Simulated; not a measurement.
# Si2S2O6, r2SCAN: a self-consistent calculation at fixed positions

Program: an electronic-structure code (development build), plane waves with its own PAW datasets. The cell is a known structure type with other elements put in, at an estimated volume. It was generated, and needn't be a real material.

## Input

Lengths are in Å, energies in eV and positions fractional. Keys for the starting density, mixing and convergence are left out.

```yaml
crystal:
  lattice:
    - [2.52995, 4.382001, 0.0]
    - [-2.52995, 4.382001, 0.0]
    - [0.0, -2.921334, 5.588409]
  atoms:
    - { symbol: Si, position: [0.0, 0.0, 0.0] }
    - { symbol: Si, position: [0.5, 0.5, 0.5] }
    - { symbol: S, position: [0.25, 0.25, 0.75] }
    - { symbol: S, position: [0.75, 0.75, 0.25] }
    - { symbol: O, position: [0.5301, 0.25, 0.75] }
    - { symbol: O, position: [0.9699, 0.5301, 0.75] }
    - { symbol: O, position: [0.25, 0.9699, 0.75] }
    - { symbol: O, position: [0.4699, 0.75, 0.25] }
    - { symbol: O, position: [0.0301, 0.4699, 0.25] }
    - { symbol: O, position: [0.75, 0.0301, 0.25] }
kpoints:
  mp_grid: { grid: [4, 4, 3], shift: [0.0, 0.0, 0.5] }
magnetization:
  spin_polarized: false
scf:
  occupations: { method: gaussian, width: 0.165 }
  lower_state_search: "off"
hamiltonian:
  pseudopotentials: { kind: paw }
  xc: r2scan
basis:
  ecutwfc: 500
```

## Result

- Free energy: -6483.5765 eV per cell, -648.3577 eV per atom (its zero depends on the PAW datasets)
- Energy extrapolated to zero smearing: -6483.5294 eV per cell
- Valence electrons: 56
- k-points at the start of the run: 17
- Spin: not polarised

Electrons near each atom are the smooth valence density's integral over a sphere (radii in Å: Si 1.40, S 1.32, O 0.95). The spheres may overlap, only waves up to 11 Å⁻¹ are summed, and the values aren't ionic charges.

| Atom | Electrons |
|---|---|
| Si 1 | 2.81 |
| Si 2 | 2.81 |
| S 3 | 9.86 |
| S 4 | 9.86 |
| O 5 | 6.01 |
| O 6 | 6.01 |
| O 7 | 6.01 |
| O 8 | 6.01 |
| O 9 | 6.01 |
| O 10 | 6.01 |

Long-wave Fourier components of the smooth valence density, as its integral over the cell times exp(-iG·r), in electrons:

| h k l | d, Å | Re | Im |
|---|---|---|---|
| 0 1 -1 | 3.883 | -9.70 | 0.00 |
| 1 0 -1 | 3.883 | -9.70 | 0.00 |
| 1 1 0 | 3.883 | -9.70 | 0.00 |
| 0 1 1 | 3.029 | 12.2 | 0.00 |
| 1 0 1 | 3.029 | 12.2 | 0.00 |
| 1 1 -2 | 3.029 | 12.2 | 0.00 |
| 0 0 2 | 2.794 | -27.4 | 0.00 |
| 1 -1 0 | 2.530 | -5.68 | 0.00 |
| 1 2 -1 | 2.530 | -5.68 | 0.00 |
| 2 1 -1 | 2.530 | -5.68 | 0.00 |
| 1 -1 1 | 2.305 | 16.9 | 0.00 |
| 1 -1 -1 | 2.305 | -16.9 | 0.00 |
| 1 2 0 | 2.305 | 16.9 | 0.00 |
| 1 2 -2 | 2.305 | -16.9 | 0.00 |

This state isn't known to be the ground state.
